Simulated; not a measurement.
# O3LaV, PBE +U with spin-orbit coupling: a self-consistent calculation at fixed positions

Program: an electronic-structure code (development build), plane waves with its own PAW datasets. The cell matches entry 4124856 of the Crystallography Open Database, at 0.990 times its volume per atom.

## Input

Lengths are in Å, energies in eV and positions fractional. Keys for the starting density, mixing and convergence are left out.

```yaml
crystal:
  lattice:
    - [3.896972, 0.0, 0.0]
    - [0.0, 3.896972, 0.0]
    - [0.0, 0.0, 3.896972]
  atoms:
    - { symbol: O, position: [0.5, 0.5, 0.0] }
    - { symbol: O, position: [0.0, 0.5, 0.5] }
    - { symbol: O, position: [0.5, 0.0, 0.5] }
    - { symbol: La, position: [0.0, 0.0, 0.0] }
    - { symbol: V, position: [0.5, 0.5, 0.5], spin: 2, spin_axis: [0.40404, -0.20745, 0.89091] }
kpoints:
  mp_grid: { grid: [5, 5, 5], shift: [0.0, 0.0, 0.0] }
magnetization:
  noncollinear: true
  spin_orbit: true
scf:
  occupations: { method: fermi_dirac, width: 0.0611 }
hamiltonian:
  pseudopotentials: { kind: paw_fr }
  xc: pbe
  hubbard:
    projectors: all-electron-ortho-atomic
    sites: [{ species: V, l: d, u_eff: 6.44 }]
basis:
  ecutwfc: 420
```

## Result

- Free energy: -10872.8871 eV per cell, -2174.5774 eV per atom (its zero depends on the PAW datasets)
- Energy extrapolated to zero smearing: -10872.8871 eV per cell
- Valence electrons: 42
- k-points at the start of the run: 63
- Spin: spinor wavefunctions
- Total spin moment of the cell: about (1.2, -0.1, 1.6) μB

Electrons near each atom are the smooth valence density's integral over a sphere (radii in Å: O 0.95, La 1.40, V 1.40). The spheres may overlap, only waves up to 11 Å⁻¹ are summed, and the values aren't ionic charges. The spin moments are the program's own, under a smooth weight round each atom that overlaps its neighbours', so an atom can show some of a neighbour's spin and they needn't add up to the total.

| Atom | Electrons | Spin moment (x, y, z), μB |
|---|---|---|
| O 1 | 5.78 | 0.12, -0.01, 0.16 |
| O 2 | 5.78 | 0.12, -0.01, 0.16 |
| O 3 | 5.78 | 0.12, -0.01, 0.16 |
| La 4 | 8.11 | 0.01, 0.00, 0.02 |
| V 5 | 13.31 | 0.99, -0.11, 1.34 |

Eigenvalues of the Hubbard occupation matrices (spin and orbital together):

- V 5 3d: 0.07 0.07 0.09 0.11 0.21 0.21 0.24 0.24 0.99 0.99

Long-wave Fourier components of the smooth valence density, as the integral over the cell of the density times exp(-iG·r), in electrons:

| h k l | d, Å | Re | Im |
|---|---|---|---|
| 0 0 1 | 3.897 | -9.03 | 0.00 |
| 0 1 0 | 3.897 | -9.03 | 0.00 |
| 1 0 0 | 3.897 | -9.03 | 0.00 |
| 0 1 1 | 2.756 | 6.83 | 0.00 |
| 0 1 -1 | 2.756 | 6.94 | 0.00 |
| 1 0 1 | 2.756 | 6.83 | 0.00 |
| 1 0 -1 | 2.756 | 6.94 | 0.00 |
| 1 1 0 | 2.756 | 6.94 | 0.00 |
| 1 -1 0 | 2.756 | 6.83 | 0.00 |
| 1 1 1 | 2.250 | 6.31 | 0.00 |
| 1 1 -1 | 2.250 | 6.21 | 0.00 |
| 1 -1 1 | 2.250 | 6.31 | 0.00 |
| 1 -1 -1 | 2.250 | 6.31 | 0.00 |
| 0 0 2 | 1.948 | 15.6 | 0.00 |

This state isn't known to be the ground state.
